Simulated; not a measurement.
# Ta2Se8Mo2K4, PBE: a self-consistent calculation at fixed positions

Program: an electronic-structure code (development build), plane waves with its own PAW datasets. The cell is a slab in vacuum. It was generated, and needn't be a real material.

## Input

Lengths are in Å, energies in eV and positions fractional. Keys for the starting density, mixing and convergence are left out.

```yaml
crystal:
  lattice:
    - [12.512815, 0.0, 0.0]
    - [0.694633, 7.57056, 0.0]
    - [0.0, 0.0, 20.93410252]
  atoms:
    - { symbol: Ta, position: [0.20128, 0.081345, 0.53565233] }
    - { symbol: Ta, position: [0.732482, 0.640505, 0.48238556] }
    - { symbol: Se, position: [0.318937, 0.280237, 0.50218537] }
    - { symbol: Se, position: [0.301836, 0.840616, 0.57216307] }
    - { symbol: Se, position: [0.108204, 0.006901, 0.44735415] }
    - { symbol: Se, position: [0.051842, 0.191144, 0.59320047] }
    - { symbol: Se, position: [0.593131, 0.442181, 0.49343794] }
    - { symbol: Se, position: [0.606947, 0.942873, 0.43809177] }
    - { symbol: Se, position: [0.796261, 0.722543, 0.57651252] }
    - { symbol: Se, position: [0.873983, 0.500784, 0.40603604] }
    - { symbol: Mo, position: [0.241574, 0.183167, 0.40950368] }
    - { symbol: Mo, position: [0.6769, 0.523624, 0.59396397] }
    - { symbol: K, position: [0.852975, 0.124671, 0.49035247] }
    - { symbol: K, position: [0.535868, 0.032935, 0.57455314] }
    - { symbol: K, position: [0.065368, 0.619424, 0.50600199] }
    - { symbol: K, position: [0.37463, 0.681187, 0.43110881] }
kpoints:
  mp_grid: { grid: [2, 3, 1], shift: [0.5, 0.5, 0.0] }
magnetization:
  spin_polarized: false
scf:
  occupations: { method: methfessel_paxton, width: 0.0236 }
  lower_state_search: "off"
hamiltonian:
  pseudopotentials: { kind: paw }
  xc: pbe
efield:
  axis: 3
  dipole_correction: true
basis:
  ecutwfc: 420
```

## Result

- Free energy: -79680.9362 eV per cell, -4980.0585 eV per atom (its zero depends on the PAW datasets)
- Energy extrapolated to zero smearing: -79680.9353 eV per cell
- Valence electrons: 218
- k-points at the start of the run: 3
- Spin: not polarised

Electrons near each atom are the smooth valence density's integral over a sphere (radii in Å: Ta 1.40, Se 1.40, Mo 1.40, K 1.40). The spheres may overlap, only waves up to 11 Å⁻¹ are summed, and the values aren't ionic charges.

| Atom | Electrons |
|---|---|
| Ta 1 | 11.83 |
| Ta 2 | 11.38 |
| Se 3 | 15.39 |
| Se 4 | 15.22 |
| Se 5 | 15.38 |
| Se 6 | 15.12 |
| Se 7 | 15.16 |
| Se 8 | 14.86 |
| Se 9 | 15.54 |
| Se 10 | 14.94 |
| Mo 11 | 12.66 |
| Mo 12 | 12.74 |
| K 13 | 7.81 |
| K 14 | 7.82 |
| K 15 | 7.80 |
| K 16 | 7.80 |

Long-wave Fourier components of the smooth valence density, as its integral over the cell times exp(-iG·r), in electrons:

| h k l | d, Å | Re | Im |
|---|---|---|---|
| 0 0 1 | 20.934 | -198 | 4.35 |
| 1 0 0 | 12.460 | 1.56 | -0.80 |
| 1 0 1 | 10.707 | -2.25 | 0.95 |
| 1 0 -1 | 10.707 | 3.08 | 2.39 |
| 0 0 2 | 10.467 | 145 | -6.36 |
| 1 0 2 | 8.015 | -1.95 | -2.87 |
| 1 0 -2 | 8.015 | -8.73 | -4.63 |
| 0 1 0 | 7.571 | 7.98 | -2.81 |
| 0 1 1 | 7.119 | -12.2 | 4.52 |
| 0 1 -1 | 7.119 | -3.13 | 1.04 |
| 0 0 3 | 6.978 | -76.9 | 4.75 |
| 1 1 0 | 6.750 | -28.3 | -62.6 |
| 1 1 1 | 6.424 | 31.1 | 59.6 |
| 1 1 -1 | 6.424 | 16.7 | 47.4 |

This state isn't known to be the ground state.
